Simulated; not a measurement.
# O5PLaBa2, revPBE with spin-orbit coupling: a self-consistent calculation at fixed positions

Program: an electronic-structure code (development build), plane waves with its own PAW datasets. The cell is a known structure type with other elements put in, then strained and with its atoms displaced. It was generated, and needn't be a real material.

## Input

Lengths are in Å, energies in eV and positions fractional. Keys for the starting density, mixing and convergence are left out.

```yaml
crystal:
  lattice:
    - [3.866412, -0.044945, -0.007443]
    - [-0.044945, 3.862453, 0.011615]
    - [-0.018443, 0.02878, 9.497625]
  atoms:
    - { symbol: O, position: [0.505737, 0.480455, 0.995623] }
    - { symbol: P, position: [0.021368, 0.017163, 0.499392] }
    - { symbol: O, position: [0.513755, 0.013866, 0.491764] }
    - { symbol: O, position: [0.023628, 0.50974, 0.498177] }
    - { symbol: La, position: [0.020942, 0.028271, 0.997455] }
    - { symbol: O, position: [0.020951, 0.000994, 0.305783] }
    - { symbol: O, position: [0.004938, 0.989114, 0.696428] }
    - { symbol: Ba, position: [0.459674, 0.481575, 0.29681] }
    - { symbol: Ba, position: [0.496302, 0.544472, 0.69561] }
kpoints:
  mp_grid: { grid: [5, 5, 2], shift: [0.0, 0.0, 0.0] }
magnetization:
  noncollinear: true
  spin_orbit: true
scf:
  occupations: { method: fermi_dirac }
hamiltonian:
  pseudopotentials: { kind: paw_fr }
  xc: revpbe
basis:
  ecutwfc: 420
```

## Result

- Free energy: -21792.0008 eV per cell, -2421.3334 eV per atom (its zero depends on the PAW datasets)
- Energy extrapolated to zero smearing: -21791.9455 eV per cell
- Valence electrons: 66
- k-points at the start of the run: 26
- Spin: spinor wavefunctions, with every site's spin moment under 0.01 μB

Electrons near each atom are the smooth valence density's integral over a sphere (radii in Å: O 0.95, P 1.39, La 1.40, Ba 1.40). The spheres may overlap, only waves up to 11 Å⁻¹ are summed, and the values aren't ionic charges.

| Atom | Electrons |
|---|---|
| O 1 | 5.55 |
| P 2 | 5.79 |
| O 3 | 5.74 |
| O 4 | 5.74 |
| La 5 | 8.20 |
| O 6 | 5.71 |
| O 7 | 5.68 |
| Ba 8 | 7.53 |
| Ba 9 | 7.51 |

Long-wave Fourier components of the smooth valence density, as its integral over the cell times exp(-iG·r), in electrons:

| h k l | d, Å | Re | Im |
|---|---|---|---|
| 0 0 1 | 9.497 | -10.0 | -0.18 |
| 0 0 2 | 4.749 | 7.82 | 0.87 |
| 1 0 0 | 3.866 | 3.02 | -3.43 |
| 0 1 0 | 3.862 | 3.15 | -0.90 |
| 1 0 -1 | 3.585 | -0.98 | 0.60 |
| 0 1 1 | 3.585 | -4.55 | -1.60 |
| 1 0 1 | 3.576 | -3.90 | 0.87 |
| 0 1 -1 | 3.570 | -0.48 | -1.50 |
| 0 0 3 | 3.166 | 12.6 | 0.00 |
| 0 1 2 | 3.005 | 0.53 | -1.63 |
| 1 0 -2 | 3.003 | -1.23 | 0.57 |
| 1 0 2 | 2.992 | 0.14 | 0.42 |
| 0 1 -2 | 2.987 | -1.76 | -2.72 |
| 1 -1 0 | 2.764 | 14.7 | 0.12 |

This state isn't known to be the ground state.
